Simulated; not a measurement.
# MnBr, r2SCAN: a self-consistent calculation at fixed positions

Program: an electronic-structure code (development build), plane waves with its own PAW datasets. The cell is a known structure type with other elements put in, then strained and with its atoms displaced. It was generated, and needn't be a real material.

## Input

Lengths are in Å, energies in eV and positions fractional. Keys for the starting density, mixing and convergence are left out.

```yaml
crystal:
  lattice:
    - [-0.009009, 2.887902, 2.85179]
    - [2.806526, 0.012343, 2.830438]
    - [2.82873, 2.888754, -0.009861]
  atoms:
    - { symbol: Mn, position: [0.895125, 0.095424, 0.876335] }
    - { symbol: Br, position: [0.437135, 0.547051, 0.466776] }
kpoints:
  mp_grid: { grid: [5, 6, 5], shift: [0.5, 0.0, 0.5] }
magnetization:
  spin_polarized: false
scf:
  occupations: { method: methfessel_paxton, width: 0.0116 }
  lower_state_search: "off"
hamiltonian:
  pseudopotentials: { kind: paw }
  xc: r2scan
basis:
  ecutwfc: 500
```

## Result

- Free energy: -6693.9653 eV per cell, -3346.9827 eV per atom (its zero depends on the PAW datasets)
- Energy extrapolated to zero smearing: -6693.9653 eV per cell
- Valence electrons: 22
- k-points at the start of the run: 76
- Spin: not polarised

Electrons near each atom are the smooth valence density's integral over a sphere (radii in Å: Mn 1.40, Br 1.40). The spheres may overlap, only waves up to 11 Å⁻¹ are summed, and the values aren't ionic charges.

| Atom | Electrons |
|---|---|
| Mn 1 | 14.00 |
| Br 2 | 6.13 |

Long-wave Fourier components of the smooth valence density, as its integral over the cell times exp(-iG·r), in electrons:

| h k l | d, Å | Re | Im |
|---|---|---|---|
| 0 0 1 | 3.304 | 4.54 | 7.11 |
| 1 0 0 | 3.302 | 5.63 | 5.51 |
| 1 1 1 | 3.288 | 4.16 | 7.22 |
| 0 1 0 | 3.269 | 5.90 | -5.28 |
| 1 0 1 | 2.882 | 3.45 | 11.6 |
| 1 1 0 | 2.846 | 12.6 | 0.85 |
| 0 1 1 | 2.822 | 12.3 | 1.57 |
| 2 1 1 | 2.029 | 1.19 | 8.33 |
| 1 1 2 | 2.021 | 0.33 | 8.15 |
| 0 1 -1 | 2.021 | 2.18 | -8.03 |
| 1 0 -1 | 2.015 | 8.49 | -0.78 |
| 1 -1 0 | 2.012 | 2.97 | 7.88 |
| 1 2 1 | 1.993 | 8.22 | 1.82 |
| 2 1 2 | 1.735 | -4.28 | 4.82 |

This state isn't known to be the ground state.
